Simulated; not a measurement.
# RuSr2O6Co, r2SCAN: a self-consistent calculation at fixed positions

Program: an electronic-structure code (development build), plane waves with its own PAW datasets. The cell is a slab in vacuum. It was generated, and needn't be a real material.

## Input

Lengths are in Å, energies in eV and positions fractional. Keys for the starting density, mixing and convergence are left out.

```yaml
crystal:
  lattice:
    - [7.882379, 0.0, 0.0]
    - [0.374178, -5.729967, 0.0]
    - [0.0, 0.0, 18.5146182]
  atoms:
    - { symbol: Ru, position: [0.368894, 0.363261, 0.53509697] }
    - { symbol: Sr, position: [0.620381, 0.872042, 0.53895781] }
    - { symbol: Sr, position: [0.118618, 0.865574, 0.54090331] }
    - { symbol: O, position: [0.61489, 0.375959, 0.53350857] }
    - { symbol: O, position: [0.864661, 0.121016, 0.4637529] }
    - { symbol: O, position: [0.13046, 0.37432, 0.53612653] }
    - { symbol: O, position: [0.372676, 0.123215, 0.4612447] }
    - { symbol: O, position: [0.369613, 0.634198, 0.46047794] }
    - { symbol: O, position: [0.885728, 0.61169, 0.45909669] }
    - { symbol: Co, position: [0.879179, 0.368597, 0.53636768] }
kpoints:
  mp_grid: { grid: [3, 3, 1], shift: [0.0, 0.0, 0.0] }
magnetization:
  spin_polarized: false
scf:
  occupations: { method: fermi_dirac }
  lower_state_search: "off"
hamiltonian:
  pseudopotentials: { kind: paw }
  xc: r2scan
efield:
  axis: 3
  dipole_correction: true
basis:
  ecutwfc: 500
```

## Result

- Free energy: -21533.3948 eV per cell, -2153.3395 eV per atom (its zero depends on the PAW datasets)
- Energy extrapolated to zero smearing: -21533.2392 eV per cell
- Valence electrons: 89
- k-points at the start of the run: 5
- Spin: not polarised

Electrons near each atom are the smooth valence density's integral over a sphere (radii in Å: Ru 1.40, Sr 1.40, O 0.95, Co 1.39). The spheres may overlap, only waves up to 11 Å⁻¹ are summed, and the values aren't ionic charges.

| Atom | Electrons |
|---|---|
| Ru 1 | 15.43 |
| Sr 2 | 7.93 |
| Sr 3 | 7.93 |
| O 4 | 5.57 |
| O 5 | 5.38 |
| O 6 | 5.63 |
| O 7 | 5.44 |
| O 8 | 5.39 |
| O 9 | 5.35 |
| Co 10 | 16.58 |

Long-wave Fourier components of the smooth valence density, as the integral over the cell of the density times exp(-iG·r), in electrons:

| h k l | d, Å | Re | Im |
|---|---|---|---|
| 0 0 1 | 18.515 | -85.3 | 8.48 |
| 0 0 2 | 9.257 | 75.1 | -15.6 |
| 1 0 0 | 7.866 | 1.61 | -0.15 |
| 1 0 1 | 7.239 | -1.62 | 0.54 |
| 1 0 -1 | 7.239 | -1.53 | -0.41 |
| 0 0 3 | 6.171 | -60.3 | 20.6 |
| 1 0 2 | 5.994 | 1.62 | -0.79 |
| 1 0 -2 | 5.994 | 1.26 | 1.13 |
| 0 1 0 | 5.730 | -17.2 | -18.7 |
| 0 1 1 | 5.474 | 20.7 | 14.6 |
| 0 1 -1 | 5.474 | 12.5 | 21.6 |
| 0 1 2 | 4.872 | -22.8 | -9.86 |
| 0 1 -2 | 4.872 | -7.24 | -23.2 |
| 1 0 3 | 4.855 | -1.64 | 0.99 |

This state isn't known to be the ground state. Spin polarisation was switched off, and a magnetic state may lie much lower.
